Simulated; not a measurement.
# Mn2VGa, r2SCAN: a self-consistent calculation at fixed positions

Program: an electronic-structure code (development build), plane waves with its own PAW datasets. The cell is strained, with displaced atoms. It was generated, and needn't be a real material.

## Input

Lengths are in Å, energies in eV and positions fractional. Keys for the starting density, mixing and convergence are left out.

```yaml
crystal:
  lattice:
    - [-0.022283, 3.053314, 3.025528]
    - [3.044134, -0.010548, 3.013793]
    - [3.069138, 3.066582, -0.035551]
  atoms:
    - { symbol: Mn, position: [0.239834, 0.251929, 0.268659] }
    - { symbol: Mn, position: [0.752134, 0.735519, 0.739453] }
    - { symbol: V, position: [0.466769, 0.528947, 0.502334] }
    - { symbol: Ga, position: [0.021771, 0.970127, 0.024309] }
kpoints:
  mp_grid: { grid: [5, 5, 5], shift: [0.0, 0.0, 0.0] }
magnetization:
  spin_polarized: false
scf:
  occupations: { method: tetrahedron }
  lower_state_search: "off"
hamiltonian:
  pseudopotentials: { kind: paw }
  xc: r2scan
basis:
  ecutwfc: 500
```

## Result

- Free energy: -14514.0737 eV per cell, -3628.5184 eV per atom (its zero depends on the PAW datasets)
- Valence electrons: 56
- k-points at the start of the run: 63
- Spin: not polarised

Electrons near each atom are the smooth valence density's integral over a sphere (radii in Å: Mn 1.40, V 1.40, Ga 1.40). The spheres may overlap, only waves up to 11 Å⁻¹ are summed, and the values aren't ionic charges.

| Atom | Electrons |
|---|---|
| Mn 1 | 14.54 |
| Mn 2 | 14.58 |
| V 3 | 12.17 |
| Ga 4 | 12.27 |

Long-wave Fourier components of the smooth valence density, as the integral over the cell of the density times exp(-iG·r), in electrons:

| h k l | d, Å | Re | Im |
|---|---|---|---|
| 0 0 1 | 3.558 | -1.61 | -1.32 |
| 1 0 0 | 3.538 | 1.63 | -3.27 |
| 0 1 0 | 3.519 | -0.57 | 3.49 |
| 1 1 1 | 3.503 | 2.98 | -1.02 |
| 0 1 1 | 3.067 | -3.42 | -1.64 |
| 1 0 1 | 3.065 | -3.99 | -0.99 |
| 1 1 0 | 3.037 | -3.42 | -0.67 |
| 1 0 -1 | 2.175 | 29.4 | 2.30 |
| 1 1 2 | 2.169 | 29.1 | -1.65 |
| 1 -1 0 | 2.167 | 28.7 | -0.23 |
| 0 1 -1 | 2.166 | 29.0 | 2.47 |
| 2 1 1 | 2.149 | 28.9 | 0.63 |
| 1 2 1 | 2.142 | 28.9 | 0.83 |
| 0 1 2 | 1.858 | 4.68 | 0.32 |

This state isn't known to be the ground state. Spin polarisation was switched off, and a magnetic state may lie much lower.
